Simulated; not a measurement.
# CdRb3, r2SCAN: a self-consistent calculation at fixed positions

Program: an electronic-structure code (development build), plane waves with its own PAW datasets. The cell is a crystal's, with a point defect. It was generated, and needn't be a real material.

## Input

Lengths are in Å, energies in eV and positions fractional. Keys for the starting density, mixing and convergence are left out.

```yaml
crystal:
  lattice:
    - [-0.212355, 4.476844, 4.456119]
    - [4.135977, -0.133932, 4.377697]
    - [4.214309, 4.476753, -0.212264]
  atoms:
    - { symbol: Cd, position: [0.192355, 0.256232, 0.284291] }
    - { symbol: Rb, position: [0.779539, 0.706996, 0.743757] }
    - { symbol: Rb, position: [0.022536, 0.99209, 0.011189] }
    - { symbol: Rb, position: [0.514663, 0.524781, 0.464894] }
kpoints:
  mp_grid: { grid: [4, 4, 4], shift: [0.5, 0.0, 0.5] }
magnetization:
  spin_polarized: false
scf:
  occupations: { method: cold, width: 0.1659 }
  lower_state_search: "off"
hamiltonian:
  pseudopotentials: { kind: paw }
  xc: r2scan
basis:
  ecutwfc: 500
```

## Result

- Free energy: -18101.3233 eV per cell, -4525.3308 eV per atom (its zero depends on the PAW datasets)
- Energy extrapolated to zero smearing: -18101.3195 eV per cell
- Valence electrons: 47
- k-points at the start of the run: 32
- Spin: not polarised

Electrons near each atom are the smooth valence density's integral over a sphere (radii in Å: Cd 1.40, Rb 1.40). The spheres may overlap, only waves up to 11 Å⁻¹ are summed, and the values aren't ionic charges.

| Atom | Electrons |
|---|---|
| Cd 1 | 18.67 |
| Rb 2 | 7.47 |
| Rb 3 | 7.48 |
| Rb 4 | 7.48 |

Long-wave Fourier components of the smooth valence density, as its integral over the cell times exp(-iG·r), in electrons:

| h k l | d, Å | Re | Im |
|---|---|---|---|
| 1 0 0 | 5.249 | 7.36 | -10.2 |
| 0 0 1 | 5.240 | -3.84 | -12.4 |
| 0 1 0 | 5.114 | -2.32 | -9.77 |
| 1 1 1 | 4.915 | -1.16 | 9.95 |
| 1 0 1 | 4.540 | -10.5 | -2.06 |
| 1 1 0 | 4.514 | -9.83 | -7.77 |
| 0 1 1 | 4.273 | -9.60 | 2.60 |
| 0 1 -1 | 3.252 | 27.0 | 2.38 |
| 1 0 -1 | 3.212 | 24.9 | 4.97 |
| 1 -1 0 | 3.162 | 25.5 | 2.94 |
| 2 1 1 | 3.153 | 25.3 | 4.19 |
| 1 1 2 | 3.063 | 26.1 | -0.94 |
| 1 2 1 | 3.005 | 25.5 | 1.29 |
| 1 1 -1 | 2.778 | 6.72 | -5.46 |

This state isn't known to be the ground state.
